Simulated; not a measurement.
# I2Mo2N4, PBE with spin-orbit coupling: a self-consistent calculation at fixed positions

Program: an electronic-structure code (development build), plane waves with its own PAW datasets. The cell is a known structure type with other elements put in, at an estimated volume. It was generated, and needn't be a real material.

## Input

Lengths are in Å, energies in eV and positions fractional. Keys for the starting density, mixing and convergence are left out.

```yaml
crystal:
  lattice:
    - [3.398742, 0.0, 0.0]
    - [-1.699365, 2.943402, 0.0]
    - [0.0, 0.0, 12.31881]
  atoms:
    - { symbol: I, position: [0.0, 0.0, 0.0] }
    - { symbol: I, position: [0.0, 0.0, 0.5] }
    - { symbol: Mo, position: [0.33333, 0.66667, 0.75], spin: 2, spin_axis: [0.0, 0.0, 1.0] }
    - { symbol: Mo, position: [0.66666, 0.33333, 0.25], spin: -2, spin_axis: [0.0, 0.0, 1.0] }
    - { symbol: "N", position: [0.33333, 0.66667, 0.1384] }
    - { symbol: "N", position: [0.66666, 0.33333, 0.6384] }
    - { symbol: "N", position: [0.33333, 0.66667, 0.3616] }
    - { symbol: "N", position: [0.66667, 0.33334, 0.8616] }
kpoints:
  mp_grid: { grid: [6, 6, 2], shift: [0.0, 0.0, 0.0] }
magnetization:
  noncollinear: true
  spin_orbit: true
scf:
  occupations: { method: fermi_dirac, width: 0.0268 }
hamiltonian:
  pseudopotentials: { kind: paw_fr }
  xc: pbe
basis:
  ecutwfc: 420
```

## Result

- Free energy: -26470.2836 eV per cell, -3308.7855 eV per atom (its zero depends on the PAW datasets)
- Energy extrapolated to zero smearing: -26470.2722 eV per cell
- Valence electrons: 82
- k-points at the start of the run: 20
- Spin: spinor wavefunctions, with every site's spin moment under 0.01 μB

Electrons near each atom are the smooth valence density's integral over a sphere (radii in Å: I 1.40, Mo 1.40, N 1.02). The spheres may overlap, only waves up to 11 Å⁻¹ are summed, and the values aren't ionic charges.

| Atom | Electrons |
|---|---|
| I 1 | 14.91 |
| I 2 | 14.91 |
| Mo 3 | 12.20 |
| Mo 4 | 12.20 |
| N 5 | 4.54 |
| N 6 | 4.54 |
| N 7 | 4.54 |
| N 8 | 4.54 |

Long-wave Fourier components of the smooth valence density, as its integral over the cell times exp(-iG·r), in electrons:

| h k l | d, Å | Re | Im |
|---|---|---|---|
| 0 0 2 | 6.159 | 2.54 | 0.00 |
| 0 0 4 | 3.080 | 23.4 | 0.00 |
| 1 0 0 | 2.943 | 5.66 | 0.00 |
| 1 -1 0 | 2.943 | 5.66 | 0.00 |
| 0 1 0 | 2.943 | 5.66 | 0.00 |
| 0 1 1 | 2.863 | -4.02 | 0.00 |
| 0 1 -1 | 2.863 | 4.02 | 0.00 |
| 1 0 1 | 2.863 | 4.02 | 0.00 |
| 1 0 -1 | 2.863 | -4.02 | 0.00 |
| 1 -1 1 | 2.863 | -4.02 | 0.00 |
| 1 -1 -1 | 2.863 | 4.02 | 0.00 |
| 1 0 2 | 2.656 | 25.5 | 0.00 |
| 1 0 -2 | 2.656 | 25.5 | 0.00 |
| 1 -1 2 | 2.656 | 25.5 | 0.00 |

This state isn't known to be the ground state.
